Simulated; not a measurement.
# IrScSr2O6, r2SCAN +U: a self-consistent calculation at fixed positions

Program: an electronic-structure code (development build), plane waves with its own PAW datasets. The cell is a known structure type with other elements put in, at an estimated volume. It was generated, and needn't be a real material.

## Input

Lengths are in Å, energies in eV and positions fractional. Keys for the starting density, mixing and convergence are left out.

```yaml
crystal:
  lattice:
    - [0.0, 4.05022911, 4.05022911]
    - [4.05022911, 0.0, 4.05022911]
    - [4.05022911, 4.05022911, 0.0]
  symmetry: { detect: false, time_reversal: true }
  atoms:
    - { symbol: Ir, position: [0.0, 0.0, 0.0], spin: 4.0 }
    - { symbol: Sc, position: [0.5, 0.5, 0.5] }
    - { symbol: Sr, position: [0.25, 0.25, 0.25] }
    - { symbol: Sr, position: [0.75, 0.75, 0.75] }
    - { symbol: O, position: [0.76171359, 0.23828641, 0.23828641] }
    - { symbol: O, position: [0.23828641, 0.76171359, 0.76171359] }
    - { symbol: O, position: [0.23828641, 0.76171359, 0.23828641] }
    - { symbol: O, position: [0.76171359, 0.23828641, 0.76171359] }
    - { symbol: O, position: [0.23828641, 0.23828641, 0.76171359] }
    - { symbol: O, position: [0.76171359, 0.76171359, 0.23828641] }
kpoints:
  mp_grid: { grid: [4, 4, 4], shift: [0.0, 0.0, 0.0] }
magnetization:
  spin_polarized: true
scf:
  occupations: { method: fermi_dirac }
hamiltonian:
  pseudopotentials: { kind: paw }
  xc: r2scan
  hubbard:
    projectors: all-electron-ortho-atomic
    sites: [{ species: Ir, l: d, u_eff: 1.99 }]
basis:
  ecutwfc: 500
```

## Result

- Free energy: -24619.9258 eV per cell, -2461.9926 eV per atom (its zero depends on the PAW datasets)
- Energy extrapolated to zero smearing: -24619.8982 eV per cell
- Valence electrons: 84
- k-points at the start of the run: 36
- Spin: collinear
- Total spin moment of the cell: about 2.0 μB

Electrons near each atom are the smooth valence density's integral over a sphere (radii in Å: Ir 1.40, Sc 1.40, Sr 1.40, O 0.95). The spheres may overlap, only waves up to 11 Å⁻¹ are summed, and the values aren't ionic charges. The spin moments are the program's own, from other spheres that don't overlap.

| Atom | Electrons | Spin moment, μB |
|---|---|---|
| Ir 1 | 16.92 | 0.83 |
| Sc 2 | 9.93 | -0.02 |
| Sr 3 | 7.97 | 0.00 |
| Sr 4 | 7.97 | 0.00 |
| O 5 | 5.75 | 0.12 |
| O 6 | 5.75 | 0.12 |
| O 7 | 5.75 | 0.12 |
| O 8 | 5.75 | 0.12 |
| O 9 | 5.75 | 0.12 |
| O 10 | 5.75 | 0.12 |

Eigenvalues of the Hubbard occupation matrices (spin up; spin down):

- Ir 1 5d: 0.48 0.48 0.98 0.99 0.99; 0.46 0.46 0.53 0.53 0.85

Long-wave Fourier components of the smooth valence density, as the integral over the cell of the density times exp(-iG·r), in electrons:

| h k l | d, Å | Re | Im |
|---|---|---|---|
| 0 0 1 | 4.677 | 7.17 | 0.00 |
| 0 1 0 | 4.677 | 7.18 | 0.00 |
| 1 0 0 | 4.677 | 7.18 | 0.00 |
| 1 1 1 | 4.677 | 7.18 | 0.00 |
| 0 1 1 | 4.050 | 18.0 | 0.00 |
| 1 0 1 | 4.050 | 18.0 | 0.00 |
| 1 1 0 | 4.050 | 18.0 | 0.00 |
| 0 1 -1 | 2.864 | 15.3 | 0.00 |
| 1 0 -1 | 2.864 | 15.3 | 0.00 |
| 1 1 2 | 2.864 | 15.3 | 0.00 |
| 1 2 1 | 2.864 | 15.4 | 0.00 |
| 1 -1 0 | 2.864 | 15.4 | 0.00 |
| 2 1 1 | 2.864 | 15.4 | 0.00 |
| 0 1 2 | 2.442 | 2.00 | 0.00 |

This state isn't known to be the ground state.
